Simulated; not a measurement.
# RbO2Yb, PBE: a self-consistent calculation at fixed positions

Program: an electronic-structure code (development build), plane waves with its own PAW datasets. The cell matches entry 1528052 of the Crystallography Open Database, at 1.014 times its volume per atom.

## Input

Lengths are in Å, energies in eV and positions fractional. Keys for the starting density, mixing and convergence are left out.

```yaml
crystal:
  lattice:
    - [1.712764, 2.966587, 0.0]
    - [-1.712764, 2.966587, 0.0]
    - [0.0, -1.977725, 6.442533]
  atoms:
    - { symbol: Rb, position: [0.0, 0.0, 0.0] }
    - { symbol: O, position: [0.223, 0.223, 0.669] }
    - { symbol: O, position: [0.777, 0.777, 0.331] }
    - { symbol: Yb, position: [0.5, 0.5, 0.5] }
kpoints:
  mp_grid: { grid: [6, 6, 3], shift: [0.5, 0.5, 0.5] }
magnetization:
  spin_polarized: false
scf:
  occupations: { method: gaussian, width: 0.2097 }
  lower_state_search: "off"
hamiltonian:
  pseudopotentials: { kind: paw }
  xc: pbe
basis:
  ecutwfc: 420
```

## Result

- Free energy: -18201.4146 eV per cell, -4550.3537 eV per atom (its zero depends on the PAW datasets)
- Energy extrapolated to zero smearing: -18201.3336 eV per cell
- Valence electrons: 45
- k-points at the start of the run: 33
- Spin: not polarised

Electrons near each atom are the smooth valence density's integral over a sphere (radii in Å: Rb 1.40, O 0.95, Yb 1.40). The spheres may overlap, only waves up to 11 Å⁻¹ are summed, and the values aren't ionic charges.

| Atom | Electrons |
|---|---|
| Rb 1 | 7.53 |
| O 2 | 5.67 |
| O 3 | 5.67 |
| Yb 4 | 22.25 |

Long-wave Fourier components of the smooth valence density, as the integral over the cell of the density times exp(-iG·r), in electrons:

| h k l | d, Å | Re | Im |
|---|---|---|---|
| 0 0 1 | 6.442 | -20.0 | 0.00 |
| 0 0 2 | 3.221 | 16.5 | 0.00 |
| 1 1 -1 | 2.932 | -10.5 | 0.00 |
| 0 1 0 | 2.932 | -10.5 | 0.00 |
| 1 0 0 | 2.932 | -10.5 | 0.00 |
| 0 1 -1 | 2.836 | 11.4 | 0.00 |
| 1 0 -1 | 2.836 | 11.4 | 0.00 |
| 1 1 0 | 2.836 | 11.4 | 0.00 |
| 0 1 1 | 2.528 | 24.1 | 0.00 |
| 1 0 1 | 2.528 | 24.1 | 0.00 |
| 1 1 -2 | 2.528 | 24.1 | 0.00 |
| 0 1 -2 | 2.353 | -5.49 | 0.00 |
| 1 0 -2 | 2.353 | -5.49 | 0.00 |
| 1 1 1 | 2.353 | -5.49 | 0.00 |

This state isn't known to be the ground state.
